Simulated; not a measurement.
# Mn4Ga4, LDA: a self-consistent calculation at fixed positions

Program: an electronic-structure code (development build), plane waves with its own PAW datasets. The cell is a known structure type with other elements put in, at an estimated volume. It was generated, and needn't be a real material.

## Input

Lengths are in Å, energies in eV and positions fractional. Keys for the starting density, mixing and convergence are left out.

```yaml
crystal:
  lattice:
    - [6.49155895, 0.0, 0.0]
    - [0.0, 3.47362439, 0.0]
    - [0.0, 0.0, 4.83932737]
  atoms:
    - { symbol: Mn, position: [0.17588, 0.25, 0.12083], spin: 4.5, spin_axis: [0.88997, -0.44629, -0.09368] }
    - { symbol: Mn, position: [0.32412, 0.75, 0.62083], spin: 4.5, spin_axis: [-0.61042, -0.09875, -0.7859] }
    - { symbol: Mn, position: [0.67588, 0.25, 0.37917], spin: 4.5, spin_axis: [0.69342, 0.39032, 0.60566] }
    - { symbol: Mn, position: [0.82412, 0.75, 0.87917], spin: 4.5, spin_axis: [-0.35059, 0.67145, 0.65287] }
    - { symbol: Ga, position: [0.0341, 0.25, 0.6128] }
    - { symbol: Ga, position: [0.4659, 0.75, 0.1128] }
    - { symbol: Ga, position: [0.5341, 0.25, 0.8872] }
    - { symbol: Ga, position: [0.9659, 0.75, 0.3872] }
kpoints:
  mp_grid: { grid: [3, 5, 4], shift: [0.5, 0.5, 0.5] }
magnetization:
  noncollinear: true
  spin_orbit: false
scf:
  occupations: { method: gaussian, width: 0.014 }
hamiltonian:
  pseudopotentials: { kind: paw }
  xc: lda
basis:
  ecutwfc: 420
```

## Result

- Free energy: -30189.0469 eV per cell, -3773.6309 eV per atom (its zero depends on the PAW datasets)
- Energy extrapolated to zero smearing: -30189.0469 eV per cell
- Valence electrons: 112
- k-points at the start of the run: 36
- Spin: spinor wavefunctions
- Total spin moment of the cell: about (6.8, 6.1, -1.8) μB

Electrons near each atom are the smooth valence density's integral over a sphere (radii in Å: Mn 1.40, Ga 1.40). The spheres may overlap, only waves up to 11 Å⁻¹ are summed, and the values aren't ionic charges. The spin moments are the program's own, under a smooth weight round each atom that overlaps its neighbours', so an atom can show some of a neighbour's spin and they needn't add up to the total.

| Atom | Electrons | Spin moment (x, y, z), μB |
|---|---|---|
| Mn 1 | 14.56 | 1.67, 1.49, -0.44 |
| Mn 2 | 14.56 | 1.67, 1.49, -0.44 |
| Mn 3 | 14.56 | 1.67, 1.49, -0.44 |
| Mn 4 | 14.56 | 1.67, 1.49, -0.44 |
| Ga 5 | 13.04 | -0.04, -0.03, 0.01 |
| Ga 6 | 13.04 | -0.04, -0.03, 0.01 |
| Ga 7 | 13.04 | -0.04, -0.03, 0.01 |
| Ga 8 | 13.04 | -0.04, -0.03, 0.01 |

Long-wave Fourier components of the smooth valence density, as its integral over the cell times exp(-iG·r), in electrons:

| h k l | d, Å | Re | Im |
|---|---|---|---|
| 1 0 1 | 3.880 | -15.0 | 0.00 |
| 1 0 -1 | 3.880 | -15.0 | 0.00 |
| 2 0 0 | 3.246 | 8.51 | 0.00 |
| 0 1 1 | 2.822 | -4.68 | 0.00 |
| 0 1 -1 | 2.822 | 4.68 | 0.00 |
| 2 0 1 | 2.696 | -12.2 | 0.00 |
| 2 0 -1 | 2.696 | 12.2 | 0.00 |
| 1 1 1 | 2.588 | -18.9 | 0.00 |
| 1 1 -1 | 2.588 | -18.9 | 0.00 |
| 1 -1 1 | 2.588 | 18.9 | 0.00 |
| 1 -1 -1 | 2.588 | 18.9 | 0.00 |
| 0 0 2 | 2.420 | 6.80 | 0.00 |
| 2 1 0 | 2.372 | -41.1 | 0.00 |
| 2 -1 0 | 2.372 | 41.1 | 0.00 |

This state isn't known to be the ground state.
